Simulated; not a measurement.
# BrNC7H4, r2SCAN: a self-consistent calculation at fixed positions

Program: an electronic-structure code (development build), plane waves with its own PAW datasets. The cell comes from a database entry, at a slightly scaled volume.

## Input

Lengths are in Å, energies in eV and positions fractional. Keys for the starting density, mixing and convergence are left out.

```yaml
crystal:
  lattice:
    - [4.743872, 4.281225, 0.0]
    - [4.743872, -4.281225, 0.0]
    - [0.086692, 0.0, -4.066156]
  atoms:
    - { symbol: Br, position: [0.10183, 0.10183, 0.58142] }
    - { symbol: "N", position: [0.4244, 0.4244, 0.7805] }
    - { symbol: C, position: [0.6669, 0.6669, 0.0647] }
    - { symbol: C, position: [0.5883, 0.8735, 0.1447] }
    - { symbol: C, position: [0.8735, 0.5883, 0.1447] }
    - { symbol: H, position: [0.451, 0.927, 0.06] }
    - { symbol: H, position: [0.927, 0.451, 0.06] }
    - { symbol: C, position: [0.7175, 0.0019, 0.3046] }
    - { symbol: C, position: [0.0019, 0.7175, 0.3046] }
    - { symbol: H, position: [0.656383, 0.161041, 0.357291] }
    - { symbol: H, position: [0.161041, 0.656383, 0.357291] }
    - { symbol: C, position: [0.9217, 0.9217, 0.3816] }
    - { symbol: C, position: [0.5318, 0.5318, 0.9045] }
kpoints:
  mp_grid: { grid: [3, 3, 5], shift: [0.0, 0.0, 0.0] }
magnetization:
  spin_polarized: false
scf:
  occupations: { method: fermi_dirac }
  lower_state_search: "off"
hamiltonian:
  pseudopotentials: { kind: paw }
  xc: r2scan
basis:
  ecutwfc: 500
```

## Result

- Free energy: -5001.2667 eV per cell, -384.7128 eV per atom (its zero depends on the PAW datasets)
- Energy extrapolated to zero smearing: -5001.2667 eV per cell
- Valence electrons: 44
- k-points at the start of the run: 16
- Spin: not polarised

Electrons near each atom are the smooth valence density's integral over a sphere (radii in Å: Br 1.40, N 1.02, C 1.06, H 0.66). The spheres may overlap, only waves up to 11 Å⁻¹ are summed, and the values aren't ionic charges.

| Atom | Electrons |
|---|---|
| Br 1 | 6.21 |
| N 2 | 5.30 |
| C 3 | 4.77 |
| C 4 | 4.79 |
| C 5 | 4.79 |
| H 6 | 1.03 |
| H 7 | 1.03 |
| C 8 | 4.71 |
| C 9 | 4.71 |
| H 10 | 0.89 |
| H 11 | 0.89 |
| C 12 | 4.53 |
| C 13 | 4.95 |

Long-wave Fourier components of the smooth valence density, as its integral over the cell times exp(-iG·r), in electrons:

| h k l | d, Å | Re | Im |
|---|---|---|---|
| 0 1 0 | 6.356 | 0.65 | 7.69 |
| 1 0 0 | 6.356 | 0.65 | 7.69 |
| 1 1 0 | 4.743 | -1.11 | 2.68 |
| 1 -1 0 | 4.281 | 11.8 | 0.00 |
| 0 0 1 | 4.066 | 2.04 | -7.36 |
| 0 1 1 | 3.448 | 0.23 | -1.56 |
| 1 0 1 | 3.448 | 0.23 | -1.56 |
| 0 1 -1 | 3.403 | -17.8 | 10.2 |
| 1 0 -1 | 3.403 | -17.8 | 10.2 |
| 0 2 0 | 3.178 | 6.90 | -2.19 |
| 2 0 0 | 3.178 | 6.90 | -2.19 |
| 1 1 1 | 3.120 | -0.67 | 3.01 |
| 1 1 -1 | 3.055 | -7.98 | -12.4 |
| 1 2 0 | 2.966 | -2.18 | -3.94 |

This state isn't known to be the ground state.
